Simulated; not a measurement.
# SeSn2Re2, PBEsol with spin-orbit coupling: a self-consistent calculation at fixed positions

Program: an electronic-structure code (development build), plane waves with its own PAW datasets. The cell is a known structure type with other elements put in, then strained and with its atoms displaced. It was generated, and needn't be a real material.

## Input

Lengths are in Å, energies in eV and positions fractional. Keys for the starting density, mixing and convergence are left out.

```yaml
crystal:
  lattice:
    - [1.950606, 3.612394, -0.088278]
    - [-1.949834, 3.611948, 0.004792]
    - [-0.165724, -0.085828, 7.380334]
  atoms:
    - { symbol: Se, position: [0.000366, 0.007383, 0.000386] }
    - { symbol: Sn, position: [0.344824, 0.333946, 0.625629] }
    - { symbol: Sn, position: [0.64952, 0.664153, 0.374035] }
    - { symbol: Re, position: [0.332654, 0.330129, 0.293357] }
    - { symbol: Re, position: [0.663099, 0.658577, 0.709905] }
kpoints:
  mp_grid: { grid: [5, 5, 3], shift: [0.0, 0.0, 0.0] }
magnetization:
  noncollinear: true
  spin_orbit: true
scf:
  occupations: { method: fermi_dirac }
hamiltonian:
  pseudopotentials: { kind: paw_fr }
  xc: pbesol
basis:
  ecutwfc: 420
```

## Result

- Free energy: -38845.6467 eV per cell, -7769.1293 eV per atom (its zero depends on the PAW datasets)
- Energy extrapolated to zero smearing: -38845.5498 eV per cell
- Valence electrons: 74
- k-points at the start of the run: 38
- Spin: spinor wavefunctions, with every site's spin moment under 0.01 μB

Electrons near each atom are the smooth valence density's integral over a sphere (radii in Å: Se 1.40, Sn 1.40, Re 1.40). The spheres may overlap, only waves up to 11 Å⁻¹ are summed, and the values aren't ionic charges.

| Atom | Electrons |
|---|---|
| Se 1 | 14.67 |
| Sn 2 | 13.17 |
| Sn 3 | 13.17 |
| Re 4 | 14.07 |
| Re 5 | 14.03 |

Long-wave Fourier components of the smooth valence density, as its integral over the cell times exp(-iG·r), in electrons:

| h k l | d, Å | Re | Im |
|---|---|---|---|
| 0 0 1 | 7.373 | -9.85 | 0.02 |
| 0 0 2 | 3.686 | -5.17 | 0.30 |
| 1 1 0 | 3.611 | -5.13 | -1.22 |
| 0 1 0 | 3.431 | -7.19 | -0.95 |
| 1 0 0 | 3.429 | -8.33 | -0.34 |
| 1 1 -1 | 3.273 | 14.9 | -0.94 |
| 1 1 1 | 3.214 | 22.3 | -0.05 |
| 1 0 -1 | 3.173 | 25.0 | 0.35 |
| 0 1 1 | 3.147 | 15.6 | -0.73 |
| 0 1 -1 | 3.076 | 23.1 | 0.26 |
| 1 0 1 | 3.050 | 15.6 | 0.23 |
| 1 1 -2 | 2.610 | 8.91 | 0.14 |
| 1 0 -2 | 2.578 | 21.2 | 0.21 |
| 1 1 2 | 2.550 | 21.8 | -0.20 |

This state isn't known to be the ground state.
